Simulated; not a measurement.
# HfNi2Sn, r2SCAN +U: a self-consistent calculation at fixed positions

Program: an electronic-structure code (development build), plane waves with its own PAW datasets. The cell is strained, with displaced atoms. It was generated, and needn't be a real material.

## Input

Lengths are in Å, energies in eV and positions fractional. Keys for the starting density, mixing and convergence are left out.

```yaml
crystal:
  lattice:
    - [-0.056768, 3.129308, 3.010216]
    - [3.218233, -0.126812, 3.08026]
    - [3.110072, 3.09119, -0.018651]
  atoms:
    - { symbol: Hf, position: [0.577144, 0.481261, 0.430741] }
    - { symbol: Ni, position: [0.222913, 0.294428, 0.260028] }
    - { symbol: Ni, position: [0.71571, 0.725294, 0.766329] }
    - { symbol: Sn, position: [0.953696, 0.981278, 0.051849] }
kpoints:
  mp_grid: { grid: [5, 5, 5], shift: [0.0, 0.0, 0.5] }
magnetization:
  spin_polarized: false
scf:
  occupations: { method: fermi_dirac }
  lower_state_search: "off"
hamiltonian:
  pseudopotentials: { kind: paw }
  xc: r2scan
  hubbard:
    projectors: all-electron-ortho-atomic
    sites: [{ species: Hf, l: d, u_eff: 4.98 }]
basis:
  ecutwfc: 500
```

## Result

- Free energy: -33457.4559 eV per cell, -8364.3640 eV per atom (its zero depends on the PAW datasets)
- Energy extrapolated to zero smearing: -33457.4298 eV per cell
- Valence electrons: 76
- k-points at the start of the run: 63
- Spin: not polarised

Electrons near each atom are the smooth valence density's integral over a sphere (radii in Å: Hf 1.40, Ni 1.38, Sn 1.40). The spheres may overlap, only waves up to 11 Å⁻¹ are summed, and the values aren't ionic charges.

| Atom | Electrons |
|---|---|
| Hf 1 | 24.19 |
| Ni 2 | 17.98 |
| Ni 3 | 17.96 |
| Sn 4 | 12.59 |

Eigenvalues of the Hubbard occupation matrices (for one spin):

- Hf 1 5d: 0.23 0.25 0.31 0.37 0.38

Long-wave Fourier components of the smooth valence density, as the integral over the cell of the density times exp(-iG·r), in electrons:

| h k l | d, Å | Re | Im |
|---|---|---|---|
| 0 1 0 | 3.740 | -16.4 | -0.78 |
| 1 0 0 | 3.628 | -8.69 | 11.7 |
| 0 0 1 | 3.576 | -7.93 | -11.2 |
| 1 1 1 | 3.547 | -3.36 | -0.22 |
| 0 1 1 | 3.189 | -3.59 | 11.8 |
| 1 0 1 | 3.170 | -1.43 | -4.30 |
| 1 1 0 | 3.053 | -2.65 | -6.56 |
| 1 -1 0 | 2.308 | 40.0 | -1.10 |
| 0 1 -1 | 2.230 | 40.6 | -1.23 |
| 1 2 1 | 2.223 | 39.8 | 3.40 |
| 1 1 2 | 2.192 | 39.5 | 4.24 |
| 1 0 -1 | 2.189 | 34.5 | -1.08 |
| 2 1 1 | 2.169 | 38.5 | 1.97 |
| 0 2 1 | 1.956 | 3.85 | -9.57 |

This state isn't known to be the ground state. Spin polarisation was switched off, and a magnetic state may lie much lower.
